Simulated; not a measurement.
# Ni2Br4, a composed functional: a self-consistent calculation at fixed positions

Program: an electronic-structure code (development build), plane waves with its own PAW datasets. The cell is strained, with displaced atoms. It was generated, and needn't be a real material.

## Input

Lengths are in Å, energies in eV and positions fractional. Keys for the starting density, mixing and convergence are left out.

```yaml
crystal:
  lattice:
    - [5.744125, 3.161036, -0.009818]
    - [-1.987467, 3.287058, 0.080355]
    - [1.840674, 1.163293, 6.230222]
  atoms:
    - { symbol: Ni, position: [0.021034, 0.986264, 0.020499] }
    - { symbol: Ni, position: [0.508533, 0.531472, 0.003148] }
    - { symbol: Br, position: [0.237257, 0.498618, 0.789518] }
    - { symbol: Br, position: [0.740601, 0.072648, 0.757807] }
    - { symbol: Br, position: [0.254589, 0.912797, 0.226841] }
    - { symbol: Br, position: [0.772312, 0.559341, 0.233517] }
kpoints:
  mp_grid: { grid: [3, 5, 3], shift: [0.5, 0.0, 0.5] }
magnetization:
  spin_polarized: false
scf:
  occupations: { method: gaussian, width: 0.2128 }
  lower_state_search: "off"
hamiltonian:
  pseudopotentials: { kind: paw }
  xc: { exchange: pbe, correlation: lyp }
basis:
  ecutwfc: 420
```

## Result

- Free energy: -22813.6930 eV per cell, -3802.2822 eV per atom (its zero depends on the PAW datasets)
- Energy extrapolated to zero smearing: -22813.5423 eV per cell
- Valence electrons: 64
- k-points at the start of the run: 23
- Spin: not polarised

Electrons near each atom are the smooth valence density's integral over a sphere (radii in Å: Ni 1.38, Br 1.40). The spheres may overlap, only waves up to 11 Å⁻¹ are summed, and the values aren't ionic charges.

| Atom | Electrons |
|---|---|
| Ni 1 | 17.39 |
| Ni 2 | 17.22 |
| Br 3 | 6.05 |
| Br 4 | 5.99 |
| Br 5 | 6.08 |
| Br 6 | 6.04 |

Long-wave Fourier components of the smooth valence density, as the integral over the cell of the density times exp(-iG·r), in electrons:

| h k l | d, Å | Re | Im |
|---|---|---|---|
| 0 0 1 | 6.229 | 36.1 | -2.51 |
| 1 0 0 | 6.186 | 0.62 | -1.31 |
| 1 0 1 | 5.360 | -0.57 | -4.74 |
| 0 1 0 | 3.836 | -0.48 | 5.98 |
| 1 0 -1 | 3.807 | 0.28 | -0.12 |
| 1 -1 0 | 3.339 | 24.9 | -0.82 |
| 0 1 1 | 3.329 | 4.21 | 2.82 |
| 1 0 2 | 3.244 | -0.44 | -4.44 |
| 2 0 1 | 3.225 | 27.0 | -7.14 |
| 0 1 -1 | 3.207 | -4.87 | 5.71 |
| 1 1 0 | 3.186 | 28.3 | -3.51 |
| 1 -1 1 | 3.133 | 15.3 | -3.59 |
| 0 0 2 | 3.115 | 15.7 | -3.85 |
| 1 1 1 | 3.106 | 16.0 | -4.95 |

This state isn't known to be the ground state. Spin polarisation was switched off, and a magnetic state may lie much lower.
